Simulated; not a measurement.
# K2Sb2Mn2, PBE: a self-consistent calculation at fixed positions

Program: an electronic-structure code (development build), plane waves with its own PAW datasets. The cell matches entry 1521901 of the Crystallography Open Database, at 0.980 times its volume per atom.

## Input

Lengths are in Å, energies in eV and positions fractional. Keys for the starting density, mixing and convergence are left out.

```yaml
crystal:
  lattice:
    - [4.597081, 0.0, 0.0]
    - [0.0, 4.597081, 0.0]
    - [0.0, 0.0, 8.065002]
  atoms:
    - { symbol: K, position: [0.0, 0.5, 0.656] }
    - { symbol: K, position: [0.5, 0.0, 0.344] }
    - { symbol: Sb, position: [0.0, 0.5, 0.196] }
    - { symbol: Sb, position: [0.5, 0.0, 0.804] }
    - { symbol: Mn, position: [0.0, 0.0, 0.0] }
    - { symbol: Mn, position: [0.5, 0.5, 0.0] }
kpoints:
  mp_grid: { grid: [4, 4, 3], shift: [0.0, 0.0, 0.5] }
magnetization:
  spin_polarized: false
scf:
  occupations: { method: fermi_dirac }
  lower_state_search: "off"
hamiltonian:
  pseudopotentials: { kind: paw }
  xc: pbe
basis:
  ecutwfc: 420
```

## Result

- Free energy: -23840.6077 eV per cell, -3973.4346 eV per atom (its zero depends on the PAW datasets)
- Energy extrapolated to zero smearing: -23840.4178 eV per cell
- Valence electrons: 78
- k-points at the start of the run: 12
- Spin: not polarised

Electrons near each atom are the smooth valence density's integral over a sphere (radii in Å: K 1.40, Sb 1.40, Mn 1.40). The spheres may overlap, only waves up to 11 Å⁻¹ are summed, and the values aren't ionic charges.

| Atom | Electrons |
|---|---|
| K 1 | 7.86 |
| K 2 | 7.86 |
| Sb 3 | 13.16 |
| Sb 4 | 13.16 |
| Mn 5 | 14.12 |
| Mn 6 | 14.12 |

Long-wave Fourier components of the smooth valence density, as its integral over the cell times exp(-iG·r), in electrons:

| h k l | d, Å | Re | Im |
|---|---|---|---|
| 0 0 1 | 8.065 | 28.6 | 0.00 |
| 0 0 2 | 4.032 | 2.08 | 0.00 |
| 0 1 1 | 3.994 | 0.00 | 10.2 |
| 0 1 -1 | 3.994 | 0.00 | -10.2 |
| 1 0 1 | 3.994 | 0.00 | -10.2 |
| 1 0 -1 | 3.994 | 0.00 | 10.2 |
| 1 1 0 | 3.251 | -8.06 | 0.00 |
| 1 -1 0 | 3.251 | -8.06 | 0.00 |
| 0 1 2 | 3.031 | 0.00 | 20.5 |
| 0 1 -2 | 3.031 | 0.00 | -20.5 |
| 1 0 2 | 3.031 | 0.00 | -20.5 |
| 1 0 -2 | 3.031 | 0.00 | 20.5 |
| 1 1 1 | 3.015 | 20.6 | 0.00 |
| 1 1 -1 | 3.015 | 20.6 | 0.00 |

This state isn't known to be the ground state.
